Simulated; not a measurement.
# C2Th, PBE: a self-consistent calculation at fixed positions

Program: an electronic-structure code (development build), plane waves with its own PAW datasets. The cell is a known structure type with other elements put in, then strained and with its atoms displaced. It was generated, and needn't be a real material.

## Input

Lengths are in Å, energies in eV and positions fractional. Keys for the starting density, mixing and convergence are left out.

```yaml
crystal:
  lattice:
    - [0.054533, 3.818412, 0.111427]
    - [3.868058, 0.054533, -0.258185]
    - [2.177238, 1.843276, -3.364448]
  atoms:
    - { symbol: C, position: [0.392821, 0.405545, 0.17164] }
    - { symbol: C, position: [0.634362, 0.61384, 0.836301] }
    - { symbol: Th, position: [0.002223, 0.032758, 0.988645] }
kpoints:
  mp_grid: { grid: [5, 6, 6], shift: [0.0, 0.5, 0.0] }
magnetization:
  spin_polarized: false
scf:
  occupations: { method: fermi_dirac }
  lower_state_search: "off"
hamiltonian:
  pseudopotentials: { kind: paw }
  xc: pbe
basis:
  ecutwfc: 420
```

## Result

- Free energy: -13734.6665 eV per cell, -4578.2222 eV per atom (its zero depends on the PAW datasets)
- Energy extrapolated to zero smearing: -13734.6454 eV per cell
- Valence electrons: 20
- k-points at the start of the run: 90
- Spin: not polarised

Electrons near each atom are the smooth valence density's integral over a sphere (radii in Å: C 1.06, Th 1.40). The spheres may overlap, only waves up to 11 Å⁻¹ are summed, and the values aren't ionic charges.

| Atom | Electrons |
|---|---|
| C 1 | 4.61 |
| C 2 | 4.64 |
| Th 3 | 8.55 |

Long-wave Fourier components of the smooth valence density, as the integral over the cell of the density times exp(-iG·r), in electrons:

| h k l | d, Å | Re | Im |
|---|---|---|---|
| 0 1 1 | 3.522 | -0.06 | -0.24 |
| 1 0 0 | 3.382 | 0.96 | 0.27 |
| 0 0 1 | 3.265 | 6.86 | 0.26 |
| 1 0 1 | 3.209 | -0.58 | 0.81 |
| 0 1 0 | 3.134 | 0.12 | -0.62 |
| 1 1 1 | 2.753 | 7.19 | -1.17 |
| 1 -1 0 | 2.661 | 7.02 | 0.44 |
| 1 -1 -1 | 2.213 | 2.83 | 0.20 |
| 1 1 2 | 2.161 | 3.82 | -0.57 |
| 1 1 0 | 2.053 | 1.62 | -0.34 |
| 0 1 2 | 2.012 | 0.78 | -0.06 |
| 1 0 -1 | 1.941 | 1.38 | -0.09 |
| 1 -1 1 | 1.939 | 2.34 | 0.16 |
| 0 2 1 | 1.921 | 3.05 | -0.60 |

This state isn't known to be the ground state.
